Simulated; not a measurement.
# LuAs3, r2SCAN: a self-consistent calculation at fixed positions

Program: an electronic-structure code (development build), plane waves with its own PAW datasets. The cell is a known structure type with other elements put in, at an estimated volume, with no exact symmetry. It was generated, and needn't be a real material.

## Input

Lengths are in Å, energies in eV and positions fractional. Keys for the starting density, mixing and convergence are left out.

```yaml
crystal:
  lattice:
    - [4.34527105, 0.00969594, -0.01365708]
    - [0.00969594, 4.32073028, -0.00588799]
    - [-0.01365708, -0.00588799, 4.33601281]
  atoms:
    - { symbol: Lu, position: [0.008441, 0.980366, 0.97241] }
    - { symbol: As, position: [0.00429, 0.491711, 0.497137] }
    - { symbol: As, position: [0.516651, 0.036732, 0.522508] }
    - { symbol: As, position: [0.502517, 0.50743, 0.98033] }
kpoints:
  mp_grid: { grid: [4, 4, 4], shift: [0.0, 0.0, 0.5] }
magnetization:
  spin_polarized: false
scf:
  occupations: { method: fermi_dirac }
  lower_state_search: "off"
hamiltonian:
  pseudopotentials: { kind: paw }
  xc: r2scan
basis:
  ecutwfc: 500
```

## Result

- Free energy: -29338.8747 eV per cell, -7334.7187 eV per atom (its zero depends on the PAW datasets)
- Energy extrapolated to zero smearing: -29338.8459 eV per cell
- Valence electrons: 70
- k-points at the start of the run: 32
- Spin: not polarised

Electrons near each atom are the smooth valence density's integral over a sphere (radii in Å: Lu 1.40, As 1.40). The spheres may overlap, only waves up to 11 Å⁻¹ are summed, and the values aren't ionic charges.

| Atom | Electrons |
|---|---|
| Lu 1 | 22.81 |
| As 2 | 13.96 |
| As 3 | 13.97 |
| As 4 | 13.98 |

Long-wave Fourier components of the smooth valence density, as its integral over the cell times exp(-iG·r), in electrons:

| h k l | d, Å | Re | Im |
|---|---|---|---|
| 1 0 0 | 4.345 | 8.20 | 0.06 |
| 0 0 1 | 4.336 | 7.92 | 6.51 |
| 0 1 0 | 4.321 | 7.70 | -0.30 |
| 1 0 -1 | 3.079 | 6.77 | -1.69 |
| 1 1 0 | 3.071 | 7.61 | 3.70 |
| 0 1 -1 | 3.065 | 7.26 | 2.09 |
| 1 0 1 | 3.060 | 6.70 | -1.35 |
| 1 -1 0 | 3.057 | 6.92 | -3.20 |
| 0 1 1 | 3.056 | 7.00 | 8.74 |
| 1 1 -1 | 2.514 | 41.3 | -4.83 |
| 1 -1 -1 | 2.501 | 40.2 | -4.59 |
| 1 1 1 | 2.498 | 40.0 | 0.59 |
| 1 -1 1 | 2.495 | 41.3 | 0.63 |
| 2 0 0 | 2.173 | 36.5 | -3.70 |

This state isn't known to be the ground state.
